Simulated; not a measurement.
# Er2Co10, PBE: a self-consistent calculation at fixed positions

Program: an electronic-structure code (development build), plane waves with its own PAW datasets. The cell matches entry 1524175 of the Crystallography Open Database, at 0.993 times its volume per atom.

## Input

Lengths are in Å, energies in eV and positions fractional. Keys for the starting density, mixing and convergence are left out.

```yaml
crystal:
  lattice:
    - [9.71863604, 0.0, 0.0]
    - [-2.42965901, 4.20828914, 0.0]
    - [0.0, 0.0, 3.99322191]
  atoms:
    - { symbol: Er, position: [0.0, 0.0, 0.0] }
    - { symbol: Er, position: [0.5, 0.0, 0.0] }
    - { symbol: Co, position: [0.25, 0.0, 0.5] }
    - { symbol: Co, position: [0.75, 0.0, 0.5] }
    - { symbol: Co, position: [0.25, 0.5, 0.5] }
    - { symbol: Co, position: [0.75, 0.5, 0.5] }
    - { symbol: Co, position: [0.0, 0.5, 0.5] }
    - { symbol: Co, position: [0.5, 0.5, 0.5] }
    - { symbol: Co, position: [0.16665, 0.6667, 0.0] }
    - { symbol: Co, position: [0.66665, 0.6667, 0.0] }
    - { symbol: Co, position: [0.3333, 0.3333, 0.0] }
    - { symbol: Co, position: [0.8333, 0.3333, 0.0] }
kpoints:
  mp_grid: { grid: [2, 4, 5], shift: [0.5, 0.0, 0.5] }
magnetization:
  spin_polarized: true
scf:
  occupations: { method: fermi_dirac, width: 0.0818 }
hamiltonian:
  pseudopotentials: { kind: paw }
  xc: pbe
basis:
  ecutwfc: 420
```

## Result

- Free energy: -75436.9470 eV per cell, -6286.4122 eV per atom (its zero depends on the PAW datasets)
- Energy extrapolated to zero smearing: -75436.6967 eV per cell
- Valence electrons: 214
- k-points at the start of the run: 20 (the crystal's symmetry wasn't imposed)
- Spin: collinear

Electrons near each atom are the smooth valence density's integral over a sphere (radii in Å: Er 1.40, Co 1.39). The spheres may overlap, only waves up to 11 Å⁻¹ are summed, and the values aren't ionic charges. The spin moments are the program's own, from other spheres that don't overlap.

| Atom | Electrons | Spin moment, μB |
|---|---|---|
| Er 1 | 20.05 | 2.56 |
| Er 2 | 20.05 | 2.56 |
| Co 3 | 16.97 | 1.59 |
| Co 4 | 16.97 | 1.59 |
| Co 5 | 16.97 | 1.59 |
| Co 6 | 16.97 | 1.59 |
| Co 7 | 16.97 | 1.57 |
| Co 8 | 16.97 | 1.57 |
| Co 9 | 16.94 | 1.58 |
| Co 10 | 16.94 | 1.58 |
| Co 11 | 16.94 | 1.58 |
| Co 12 | 16.94 | 1.58 |

Long-wave Fourier components of the smooth valence density, as its integral over the cell times exp(-iG·r), in electrons:

| h k l | d, Å | Re | Im |
|---|---|---|---|
| 2 0 0 | 4.208 | -23.1 | -0.01 |
| 2 -1 0 | 4.208 | -23.1 | -0.01 |
| 0 1 0 | 4.208 | -23.1 | 0.00 |
| 0 0 1 | 3.993 | 5.53 | 0.00 |
| 2 0 1 | 2.897 | 28.3 | -0.01 |
| 2 0 -1 | 2.897 | 28.2 | -0.01 |
| 2 -1 1 | 2.897 | 28.3 | -0.01 |
| 2 -1 -1 | 2.897 | 28.3 | -0.01 |
| 0 1 1 | 2.897 | 28.3 | 0.00 |
| 0 1 -1 | 2.897 | 28.3 | 0.00 |
| 4 -1 0 | 2.430 | 46.7 | 0.03 |
| 2 1 0 | 2.430 | 46.7 | 0.01 |
| 2 -2 0 | 2.430 | 46.7 | 0.01 |
| 4 0 0 | 2.104 | 61.2 | -0.01 |

This state isn't known to be the ground state. An open f shell has many self-consistent states, and a run often ends in a higher one.
